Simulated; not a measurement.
# Si2CK2Pb2, PBE with spin-orbit coupling: a self-consistent calculation at fixed positions

Program: an electronic-structure code (development build), plane waves with its own PAW datasets. The cell is a known structure type with other elements put in, at an estimated volume. It was generated, and needn't be a real material.

## Input

Lengths are in Å, energies in eV and positions fractional. Keys for the starting density, mixing and convergence are left out.

```yaml
crystal:
  lattice:
    - [2.775156, 4.806709, 0.0]
    - [-2.775156, 4.806709, 0.0]
    - [0.0, 0.0, 7.482571]
  atoms:
    - { symbol: Si, position: [0.0, 0.0, 0.28] }
    - { symbol: Si, position: [0.0, 0.0, 0.72] }
    - { symbol: C, position: [0.0, 0.0, 0.5] }
    - { symbol: K, position: [0.3333, 0.3334, 0.5] }
    - { symbol: K, position: [0.6667, 0.6666, 0.5] }
    - { symbol: Pb, position: [0.3333, 0.3334, 0.0] }
    - { symbol: Pb, position: [0.6667, 0.6666, 0.0] }
kpoints:
  mp_grid: { grid: [4, 4, 3], shift: [0.0, 0.0, 0.5] }
magnetization:
  noncollinear: true
  spin_orbit: true
scf:
  occupations: { method: fermi_dirac }
hamiltonian:
  pseudopotentials: { kind: paw_fr }
  xc: pbe
basis:
  ecutwfc: 420
```

## Result

- Free energy: -28485.1646 eV per cell, -4069.3092 eV per atom (its zero depends on the PAW datasets)
- Energy extrapolated to zero smearing: -28485.1053 eV per cell
- Valence electrons: 58
- k-points at the start of the run: 14
- Spin: spinor wavefunctions, with every site's spin moment under 0.01 μB

Electrons near each atom are the smooth valence density's integral over a sphere (radii in Å: Si 1.40, C 1.06, K 1.40, Pb 1.40). The spheres may overlap, only waves up to 11 Å⁻¹ are summed, and the values aren't ionic charges.

| Atom | Electrons |
|---|---|
| Si 1 | 3.67 |
| Si 2 | 3.67 |
| C 3 | 4.16 |
| K 4 | 7.85 |
| K 5 | 7.85 |
| Pb 6 | 11.97 |
| Pb 7 | 11.97 |

Long-wave Fourier components of the smooth valence density, as its integral over the cell times exp(-iG·r), in electrons:

| h k l | d, Å | Re | Im |
|---|---|---|---|
| 0 0 1 | 7.483 | 4.22 | 0.00 |
| 0 1 0 | 4.807 | -9.12 | 0.00 |
| 1 0 0 | 4.807 | -9.11 | 0.00 |
| 1 1 0 | 4.807 | -9.11 | 0.00 |
| 0 1 1 | 4.044 | -7.28 | 0.00 |
| 0 1 -1 | 4.044 | -7.28 | 0.00 |
| 1 0 1 | 4.044 | -7.27 | 0.00 |
| 1 0 -1 | 4.044 | -7.27 | 0.00 |
| 1 1 1 | 4.044 | -7.27 | 0.00 |
| 1 1 -1 | 4.044 | -7.27 | 0.00 |
| 0 0 2 | 3.741 | 29.8 | 0.00 |
| 0 1 2 | 2.952 | -11.6 | 0.00 |
| 0 1 -2 | 2.952 | -11.6 | 0.00 |
| 1 0 2 | 2.952 | -11.6 | 0.00 |

This state isn't known to be the ground state.
